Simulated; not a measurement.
# Bi4S4, r2SCAN: a self-consistent calculation at fixed positions

Program: an electronic-structure code (development build), plane waves with its own PAW datasets. The cell is a known structure type with other elements put in, at an estimated volume. It was generated, and needn't be a real material.

## Input

Lengths are in Å, energies in eV and positions fractional. Keys for the starting density, mixing and convergence are left out.

```yaml
crystal:
  lattice:
    - [-3.955016, 3.955016, 3.452009]
    - [3.955016, -3.955016, 3.452009]
    - [3.955016, 3.955016, -3.452009]
  atoms:
    - { symbol: Bi, position: [0.25, 0.25, 0.0] }
    - { symbol: Bi, position: [0.75, 0.75, 0.0] }
    - { symbol: Bi, position: [0.75, 0.25, 0.5] }
    - { symbol: Bi, position: [0.25, 0.75, 0.5] }
    - { symbol: S, position: [0.679, 0.179, 0.858] }
    - { symbol: S, position: [0.179, 0.321, 0.5] }
    - { symbol: S, position: [0.321, 0.821, 0.142] }
    - { symbol: S, position: [0.821, 0.679, 0.5] }
kpoints:
  mp_grid: { grid: [4, 4, 3], shift: [0.0, 0.0, 0.0] }
magnetization:
  spin_polarized: false
scf:
  occupations: { method: fermi_dirac }
  lower_state_search: "off"
hamiltonian:
  pseudopotentials: { kind: paw }
  xc: r2scan
total_charge: 2
basis:
  ecutwfc: 500
```

## Result

- Free energy: -53283.9568 eV per cell, -6660.4946 eV per atom (its zero depends on the PAW datasets)
- Energy extrapolated to zero smearing: -53283.9075 eV per cell
- Valence electrons: 82
- k-points at the start of the run: 17
- Spin: not polarised

Electrons near each atom are the smooth valence density's integral over a sphere (radii in Å: Bi 1.40, S 1.32). The spheres may overlap, only waves up to 11 Å⁻¹ are summed, and the values aren't ionic charges.

| Atom | Electrons |
|---|---|
| Bi 1 | 12.38 |
| Bi 2 | 12.38 |
| Bi 3 | 12.66 |
| Bi 4 | 12.66 |
| S 5 | 5.13 |
| S 6 | 5.13 |
| S 7 | 5.13 |
| S 8 | 5.13 |

Long-wave Fourier components of the smooth valence density, as its integral over the cell times exp(-iG·r), in electrons:

| h k l | d, Å | Re | Im |
|---|---|---|---|
| 0 0 1 | 5.593 | -3.56 | 0.00 |
| 1 -1 0 | 5.593 | -3.57 | 0.00 |
| 1 -1 1 | 3.955 | 30.3 | 0.00 |
| 1 -1 -1 | 3.955 | 30.3 | 0.00 |
| 1 1 -1 | 3.452 | -22.5 | 0.00 |
| 0 1 1 | 3.148 | 7.98 | 0.00 |
| 0 1 -2 | 3.148 | -7.98 | 0.00 |
| 1 0 1 | 3.148 | -7.98 | 0.00 |
| 1 0 -2 | 3.148 | 7.98 | 0.00 |
| 1 -2 1 | 3.148 | 7.98 | 0.00 |
| 2 -1 0 | 3.148 | 7.98 | 0.00 |
| 1 -2 0 | 3.148 | -7.98 | 0.00 |
| 2 -1 -1 | 3.148 | -7.98 | 0.00 |
| 0 2 -1 | 2.938 | -1.65 | 0.00 |

This state isn't known to be the ground state.
